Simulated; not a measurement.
# BiBa2Sb2, r2SCAN: a self-consistent calculation at fixed positions

Program: an electronic-structure code (development build), plane waves with its own PAW datasets. The cell is a known structure type with other elements put in, at an estimated volume, with no exact symmetry. It was generated, and needn't be a real material.

## Input

Lengths are in Å, energies in eV and positions fractional. Keys for the starting density, mixing and convergence are left out.

```yaml
crystal:
  lattice:
    - [-2.52991565, 3.97117926, 4.76691882]
    - [4.93211901, -0.05343131, -0.02046397]
    - [2.44438608, 4.04235655, -4.86368388]
  atoms:
    - { symbol: Bi, position: [0.014602, 0.033655, 0.972389] }
    - { symbol: Ba, position: [0.717274, 0.167574, 0.300126] }
    - { symbol: Ba, position: [0.232776, 0.785888, 0.723152] }
    - { symbol: Sb, position: [0.683799, 0.470696, 0.658732] }
    - { symbol: Sb, position: [0.269467, 0.486261, 0.314091] }
kpoints:
  mp_grid: { grid: [3, 4, 3], shift: [0.0, 0.5, 0.0] }
magnetization:
  spin_polarized: false
scf:
  occupations: { method: fermi_dirac }
  lower_state_search: "off"
hamiltonian:
  pseudopotentials: { kind: paw }
  xc: r2scan
basis:
  ecutwfc: 500
```

## Result

- Free energy: -37342.5431 eV per cell, -7468.5086 eV per atom (its zero depends on the PAW datasets)
- Energy extrapolated to zero smearing: -37342.5132 eV per cell
- Valence electrons: 65
- k-points at the start of the run: 18
- Spin: not polarised

Electrons near each atom are the smooth valence density's integral over a sphere (radii in Å: Bi 1.40, Ba 1.40, Sb 1.40). The spheres may overlap, only waves up to 11 Å⁻¹ are summed, and the values aren't ionic charges.

| Atom | Electrons |
|---|---|
| Bi 1 | 12.82 |
| Ba 2 | 7.36 |
| Ba 3 | 7.39 |
| Sb 4 | 13.13 |
| Sb 5 | 13.09 |

Long-wave Fourier components of the smooth valence density, as its integral over the cell times exp(-iG·r), in electrons:

| h k l | d, Å | Re | Im |
|---|---|---|---|
| 0 0 1 | 6.230 | -3.25 | 1.45 |
| 1 0 0 | 6.078 | 5.05 | -2.26 |
| 1 0 -1 | 4.804 | 22.6 | -4.25 |
| 1 -1 -1 | 4.403 | -12.2 | 0.98 |
| 0 1 0 | 4.371 | -8.01 | -4.75 |
| 1 -1 0 | 4.240 | 5.12 | 1.19 |
| 0 1 1 | 4.159 | 11.1 | 1.32 |
| 1 0 1 | 4.005 | 4.83 | -2.03 |
| 0 1 -1 | 3.188 | 21.7 | -1.37 |
| 1 -1 -2 | 3.177 | 28.0 | -2.77 |
| 2 -1 -1 | 3.170 | 15.5 | 0.59 |
| 0 0 2 | 3.115 | -8.82 | 1.96 |
| 1 1 0 | 3.113 | 19.5 | 1.12 |
| 2 0 0 | 3.039 | -13.6 | -8.07 |

This state isn't known to be the ground state.
